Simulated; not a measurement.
# C2OH6, r2SCAN: a self-consistent calculation at fixed positions

Program: an electronic-structure code (development build), plane waves with its own PAW datasets. The system is an isolated atom, molecule or cluster in a periodic box.

## Input

Lengths are in Å, energies in eV and positions fractional. Keys for the starting density, mixing and convergence are left out.

```yaml
crystal:
  lattice:
    - [13.848526, 0.0, 0.0]
    - [0.0, 14.147974, 0.0]
    - [0.0, 0.0, 14.693719]
  atoms:
    - { symbol: C, position: [0.477549138, 0.461082772, 0.55068819] }
    - { symbol: C, position: [0.52060906, 0.537612587, 0.491385312] }
    - { symbol: O, position: [0.480403482, 0.534357164, 0.403843609] }
    - { symbol: H, position: [0.504236277, 0.393358433, 0.529707978] }
    - { symbol: H, position: [0.401864057, 0.459287225, 0.547137353] }
    - { symbol: H, position: [0.499136698, 0.471213038, 0.621251449] }
    - { symbol: H, position: [0.502233521, 0.606641567, 0.522063123] }
    - { symbol: H, position: [0.598135943, 0.530412217, 0.489685811] }
    - { symbol: H, position: [0.502992076, 0.47376463, 0.378748551] }
kpoints:
  mp_grid: { grid: [1, 1, 1], shift: [0.0, 0.0, 0.0] }
magnetization:
  spin_polarized: false
scf:
  occupations: { method: fermi_dirac }
  lower_state_search: "off"
hamiltonian:
  pseudopotentials: { kind: paw }
  xc: r2scan
basis:
  ecutwfc: 500
```

## Result

- Free energy: -1167.9810 eV per cell, -129.7757 eV per atom (its zero depends on the PAW datasets)
- Energy extrapolated to zero smearing: -1167.9810 eV per cell
- Valence electrons: 20
- k-points at the start of the run: 1
- Spin: not polarised

Electrons near each atom are the smooth valence density's integral over a sphere (radii in Å: C 1.06, O 0.95, H 0.66). The spheres may overlap, only waves up to 11 Å⁻¹ are summed, and the values aren't ionic charges.

| Atom | Electrons |
|---|---|
| C 1 | 4.74 |
| C 2 | 4.86 |
| O 3 | 5.99 |
| H 4 | 0.91 |
| H 5 | 0.93 |
| H 6 | 0.88 |
| H 7 | 0.88 |
| H 8 | 0.92 |
| H 9 | 1.02 |

Long-wave Fourier components of the smooth valence density, as its integral over the cell times exp(-iG·r), in electrons:

| h k l | d, Å | Re | Im |
|---|---|---|---|
| 0 0 1 | 14.694 | -17.8 | -1.87 |
| 0 1 0 | 14.148 | -18.7 | 0.94 |
| 1 0 0 | 13.848 | -19.1 | -0.80 |
| 0 1 1 | 10.192 | 17.9 | 1.05 |
| 0 1 -1 | 10.192 | 15.3 | -2.68 |
| 1 0 1 | 10.078 | 16.9 | 2.46 |
| 1 0 -1 | 10.078 | 17.0 | -1.26 |
| 1 1 0 | 9.897 | 17.6 | -0.16 |
| 1 -1 0 | 9.897 | 18.2 | 1.69 |
| 1 1 1 | 8.208 | -16.7 | -1.79 |
| 1 1 -1 | 8.208 | -14.3 | 2.25 |
| 1 -1 1 | 8.208 | -14.9 | -3.08 |
| 1 -1 -1 | 8.208 | -17.4 | 0.32 |
| 0 0 2 | 7.347 | 12.1 | 2.60 |

This state isn't known to be the ground state.
